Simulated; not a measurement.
# SbK3O4, a composed functional: a self-consistent calculation at fixed positions

Program: an electronic-structure code (development build), plane waves with its own PAW datasets. The cell is a known structure type with other elements put in, at an estimated volume. It was generated, and needn't be a real material.

## Input

Lengths are in Å, energies in eV and positions fractional. Keys for the starting density, mixing and convergence are left out.

```yaml
crystal:
  lattice:
    - [-3.045395, 3.045395, 4.16495]
    - [3.045395, -3.045395, 4.16495]
    - [3.045395, 3.045395, -4.16495]
  atoms:
    - { symbol: Sb, position: [0.0, 0.0, 0.0] }
    - { symbol: K, position: [0.75, 0.25, 0.5] }
    - { symbol: K, position: [0.25, 0.75, 0.5] }
    - { symbol: O, position: [0.2653, 0.2653, 0.3406] }
    - { symbol: O, position: [0.7347, 0.0753, 0.0] }
    - { symbol: O, position: [0.9247, 0.9247, 0.6594] }
    - { symbol: O, position: [0.0753, 0.7347, 0.0] }
    - { symbol: K, position: [0.5, 0.5, 0.0] }
kpoints:
  mp_grid: { grid: [2, 2, 3], shift: [0, 0, 0] }
magnetization:
  spin_polarized: false
scf:
  occupations: { method: fermi_dirac }
hamiltonian:
  pseudopotentials: { kind: paw }
  xc:
    exchange: pbe
    correlation: pbe
    exx: { coeff: 0.397, omega: 0.107 }
basis:
  ecutwfc: 420
```

## Result

The hybrid ran on the mesh above. Its free energy and density were then corrected to a 4×4×4 mesh, by adding the change that a PBE run showed between the two meshes.

- Free energy: -13375.6361 eV per cell, -1671.9545 eV per atom (its zero depends on the PAW datasets)
- Valence electrons: 66
- k-points at the start of the run: 6
- Spin: not polarised

Electrons near each atom are the smooth valence density's integral over a sphere (radii in Å: Sb 1.40, K 1.40, O 0.95). The spheres may overlap, only waves up to 11 Å⁻¹ are summed, and the values aren't ionic charges.

| Atom | Electrons |
|---|---|
| Sb 1 | 16.67 |
| K 2 | 7.90 |
| K 3 | 7.90 |
| O 4 | 5.98 |
| O 5 | 5.98 |
| O 6 | 5.98 |
| O 7 | 5.98 |
| K 8 | 7.80 |

Long-wave Fourier components of the smooth valence density, as its integral over the cell times exp(-iG·r), in electrons:

| h k l | d, Å | Re | Im |
|---|---|---|---|
| 0 1 0 | 4.917 | 13.7 | 0.00 |
| 0 1 -1 | 4.917 | 13.7 | 0.00 |
| 1 0 0 | 4.917 | 13.7 | 0.00 |
| 1 0 -1 | 4.917 | 13.7 | 0.00 |
| 0 0 1 | 4.307 | 9.28 | 0.00 |
| 1 -1 0 | 4.307 | 9.28 | 0.00 |
| 1 1 -1 | 4.165 | 12.3 | 0.00 |
| 1 -1 1 | 3.045 | 14.0 | 0.00 |
| 1 -1 -1 | 3.045 | 14.0 | 0.00 |
| 0 2 -1 | 2.994 | 25.5 | -13.5 |
| 1 1 0 | 2.994 | 25.5 | 13.5 |
| 1 1 -2 | 2.994 | 25.5 | 13.5 |
| 2 0 -1 | 2.994 | 25.5 | -13.5 |
| 1 -2 1 | 2.589 | -0.22 | 7.00 |

This state isn't known to be the ground state.
